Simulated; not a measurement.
# Pd2Bi4Tm2, PBEsol: a self-consistent calculation at fixed positions

Program: an electronic-structure code (development build), plane waves with its own PAW datasets. The cell is a known structure type with other elements put in, at an estimated volume. It was generated, and needn't be a real material.

## Input

Lengths are in Å, energies in eV and positions fractional. Keys for the starting density, mixing and convergence are left out.

```yaml
crystal:
  lattice:
    - [4.781699, 0.0, 0.0]
    - [2.390849, -5.479625, 0.0]
    - [0.0, 0.0, -7.219772]
  atoms:
    - { symbol: Pd, position: [0.8001, 0.3998, 0.75] }
    - { symbol: Pd, position: [0.1999, 0.6002, 0.25] }
    - { symbol: Bi, position: [0.3695, 0.261, 0.94] }
    - { symbol: Bi, position: [0.6305, 0.739, 0.44] }
    - { symbol: Bi, position: [0.6305, 0.739, 0.06] }
    - { symbol: Bi, position: [0.3695, 0.261, 0.56] }
    - { symbol: Tm, position: [0.0888, 0.8224, 0.75] }
    - { symbol: Tm, position: [0.9112, 0.1776, 0.25] }
kpoints:
  mp_grid: { grid: [4, 4, 3], shift: [0.0, 0.5, 0.5] }
magnetization:
  spin_polarized: false
scf:
  occupations: { method: fermi_dirac }
  lower_state_search: "off"
hamiltonian:
  pseudopotentials: { kind: paw }
  xc: pbesol
basis:
  ecutwfc: 420
```

## Result

- Free energy: -88374.8701 eV per cell, -11046.8588 eV per atom (its zero depends on the PAW datasets)
- Energy extrapolated to zero smearing: -88374.4893 eV per cell
- Valence electrons: 142
- k-points at the start of the run: 12
- Spin: not polarised

Electrons near each atom are the smooth valence density's integral over a sphere (radii in Å: Pd 1.40, Bi 1.40, Tm 1.40). The spheres may overlap, only waves up to 11 Å⁻¹ are summed, and the values aren't ionic charges.

| Atom | Electrons |
|---|---|
| Pd 1 | 17.34 |
| Pd 2 | 17.34 |
| Bi 3 | 13.03 |
| Bi 4 | 13.03 |
| Bi 5 | 13.03 |
| Bi 6 | 13.03 |
| Tm 7 | 20.87 |
| Tm 8 | 20.87 |

Long-wave Fourier components of the smooth valence density, as its integral over the cell times exp(-iG·r), in electrons:

| h k l | d, Å | Re | Im |
|---|---|---|---|
| 0 1 0 | 5.480 | -11.1 | 0.00 |
| 1 1 0 | 4.383 | 11.4 | 0.00 |
| 1 0 0 | 4.383 | 11.4 | 0.00 |
| 0 1 1 | 4.365 | -0.69 | 0.00 |
| 0 1 -1 | 4.365 | 0.69 | 0.00 |
| 1 1 1 | 3.746 | -3.33 | 0.00 |
| 1 1 -1 | 3.746 | 3.33 | 0.00 |
| 1 0 1 | 3.746 | 3.33 | 0.00 |
| 1 0 -1 | 3.746 | -3.33 | 0.00 |
| 0 0 2 | 3.610 | -33.7 | 0.00 |
| 0 1 2 | 3.014 | 3.48 | 0.00 |
| 0 1 -2 | 3.014 | 3.48 | 0.00 |
| 1 2 0 | 2.903 | 2.04 | 0.00 |
| 1 -1 0 | 2.903 | 2.04 | 0.00 |

This state isn't known to be the ground state.
